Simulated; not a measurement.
# H4O4Pb3Br4, PBE: a self-consistent calculation at fixed positions

Program: an electronic-structure code (development build), plane waves with its own PAW datasets. The cell is a crystal's, with a point defect. It was generated, and needn't be a real material.

## Input

Lengths are in Å, energies in eV and positions fractional. Keys for the starting density, mixing and convergence are left out.

```yaml
crystal:
  lattice:
    - [6.918273, -0.043331, -0.046117]
    - [-0.023968, 4.03472, -0.016925]
    - [-0.062531, -0.041488, 9.992846]
  atoms:
    - { symbol: H, position: [0.307932, 0.232321, 0.382751] }
    - { symbol: H, position: [0.216177, 0.76299, 0.882686] }
    - { symbol: H, position: [0.810252, 0.282474, 0.111054] }
    - { symbol: H, position: [0.679125, 0.735276, 0.619988] }
    - { symbol: O, position: [0.363804, 0.262186, 0.448897] }
    - { symbol: O, position: [0.125145, 0.765959, 0.967524] }
    - { symbol: O, position: [0.879076, 0.244533, 0.03831] }
    - { symbol: O, position: [0.626819, 0.764649, 0.536013] }
    - { symbol: Pb, position: [0.302559, 0.737879, 0.587317] }
    - { symbol: Pb, position: [0.689117, 0.243994, 0.427775] }
    - { symbol: Pb, position: [0.784659, 0.755997, 0.914086] }
    - { symbol: Br, position: [0.042357, 0.759897, 0.332122] }
    - { symbol: Br, position: [0.4595, 0.26733, 0.814464] }
    - { symbol: Br, position: [0.555696, 0.782355, 0.181335] }
    - { symbol: Br, position: [0.928759, 0.229168, 0.682848] }
kpoints:
  mp_grid: { grid: [3, 5, 2], shift: [0.5, 0.0, 0.5] }
magnetization:
  spin_polarized: false
scf:
  occupations: { method: fermi_dirac }
  lower_state_search: "off"
hamiltonian:
  pseudopotentials: { kind: paw }
  xc: pbe
basis:
  ecutwfc: 420
```

## Result

- Free energy: -49183.9404 eV per cell, -3278.9294 eV per atom (its zero depends on the PAW datasets)
- Energy extrapolated to zero smearing: -49183.7744 eV per cell
- Valence electrons: 98
- k-points at the start of the run: 15
- Spin: not polarised

Electrons near each atom are the smooth valence density's integral over a sphere (radii in Å: H 0.66, O 0.95, Pb 1.40, Br 1.40). The spheres may overlap, only waves up to 11 Å⁻¹ are summed, and the values aren't ionic charges.

| Atom | Electrons |
|---|---|
| H 1 | 1.74 |
| H 2 | 0.85 |
| H 3 | 1.29 |
| H 4 | 1.19 |
| O 5 | 6.04 |
| O 6 | 5.53 |
| O 7 | 5.79 |
| O 8 | 5.91 |
| Pb 9 | 11.85 |
| Pb 10 | 11.91 |
| Pb 11 | 11.79 |
| Br 12 | 5.97 |
| Br 13 | 6.03 |
| Br 14 | 5.97 |
| Br 15 | 6.07 |

Long-wave Fourier components of the smooth valence density, as its integral over the cell times exp(-iG·r), in electrons:

| h k l | d, Å | Re | Im |
|---|---|---|---|
| 0 0 1 | 9.992 | -11.9 | 7.28 |
| 1 0 0 | 6.918 | -5.62 | 12.6 |
| 1 0 -1 | 5.722 | 12.5 | 8.16 |
| 1 0 1 | 5.653 | 19.5 | 9.88 |
| 0 0 2 | 4.996 | 23.1 | 9.16 |
| 1 0 -2 | 4.075 | 8.45 | 3.08 |
| 0 1 0 | 4.034 | 1.92 | 9.17 |
| 1 0 2 | 4.025 | -10.4 | 6.38 |
| 0 1 -1 | 3.752 | 6.46 | 8.54 |
| 0 1 1 | 3.730 | -4.69 | 6.75 |
| 1 -1 0 | 3.504 | -6.80 | -0.34 |
| 1 1 0 | 3.466 | 8.46 | 3.98 |
| 2 0 0 | 3.459 | -11.6 | 3.32 |
| 0 0 3 | 3.331 | -0.22 | 5.53 |

This state isn't known to be the ground state.
